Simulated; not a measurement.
# Li4H4Re, r2SCAN: a self-consistent calculation at fixed positions

Program: an electronic-structure code (development build), plane waves with its own PAW datasets. The cell is a known structure type with other elements put in, then strained and with its atoms displaced. It was generated, and needn't be a real material.

## Input

Lengths are in Å, energies in eV and positions fractional. Keys for the starting density, mixing and convergence are left out.

```yaml
crystal:
  lattice:
    - [-0.00189, -0.020533, 4.099954]
    - [3.224431, -3.226687, 2.064342]
    - [3.113034, 3.113401, -2.067253]
  atoms:
    - { symbol: Li, position: [0.201637, 0.167333, 0.614924] }
    - { symbol: Li, position: [0.432107, 0.380517, 0.180718] }
    - { symbol: Li, position: [0.80583, 0.795739, 0.367249] }
    - { symbol: Li, position: [0.603583, 0.620801, 0.795525] }
    - { symbol: H, position: [0.30081, 0.785864, 0.382088] }
    - { symbol: H, position: [0.047327, 0.656735, 0.751281] }
    - { symbol: H, position: [0.719182, 0.219536, 0.658864] }
    - { symbol: H, position: [0.930414, 0.363438, 0.237659] }
    - { symbol: Re, position: [0.017022, 0.011126, 0.993232] }
kpoints:
  mp_grid: { grid: [5, 4, 4], shift: [0.0, 0.0, 0.5] }
magnetization:
  spin_polarized: false
scf:
  occupations: { method: fermi_dirac }
  lower_state_search: "off"
hamiltonian:
  pseudopotentials: { kind: paw }
  xc: r2scan
basis:
  ecutwfc: 500
```

## Result

- Free energy: -11765.8151 eV per cell, -1307.3128 eV per atom (its zero depends on the PAW datasets)
- Energy extrapolated to zero smearing: -11765.7285 eV per cell
- Valence electrons: 31
- k-points at the start of the run: 40
- Spin: not polarised

Electrons near each atom are the smooth valence density's integral over a sphere (radii in Å: Li 1.40, H 0.66, Re 1.40). The spheres may overlap, only waves up to 11 Å⁻¹ are summed, and the values aren't ionic charges.

| Atom | Electrons |
|---|---|
| Li 1 | 3.02 |
| Li 2 | 2.87 |
| Li 3 | 2.97 |
| Li 4 | 2.92 |
| H 5 | 0.67 |
| H 6 | 0.67 |
| H 7 | 0.72 |
| H 8 | 0.68 |
| Re 9 | 13.58 |

Long-wave Fourier components of the smooth valence density, as its integral over the cell times exp(-iG·r), in electrons:

| h k l | d, Å | Re | Im |
|---|---|---|---|
| 0 1 0 | 4.555 | 9.31 | -0.52 |
| 0 0 1 | 4.395 | 8.68 | 0.59 |
| 1 1 -1 | 3.455 | 7.33 | -1.51 |
| 1 0 -1 | 3.444 | 7.25 | -1.18 |
| 1 1 0 | 3.440 | 8.28 | -2.19 |
| 1 0 0 | 3.423 | 8.20 | -0.51 |
| 0 1 1 | 3.167 | 6.29 | -0.35 |
| 0 1 -1 | 3.158 | 6.31 | -1.61 |
| 1 2 -1 | 2.359 | 9.82 | -1.83 |
| 1 2 0 | 2.357 | 4.33 | -2.29 |
| 1 -1 -1 | 2.349 | 5.18 | -0.32 |
| 1 -1 0 | 2.340 | 10.2 | -1.05 |
| 1 1 -2 | 2.315 | 4.71 | -0.96 |
| 1 0 -2 | 2.313 | 9.69 | -2.58 |

This state isn't known to be the ground state.
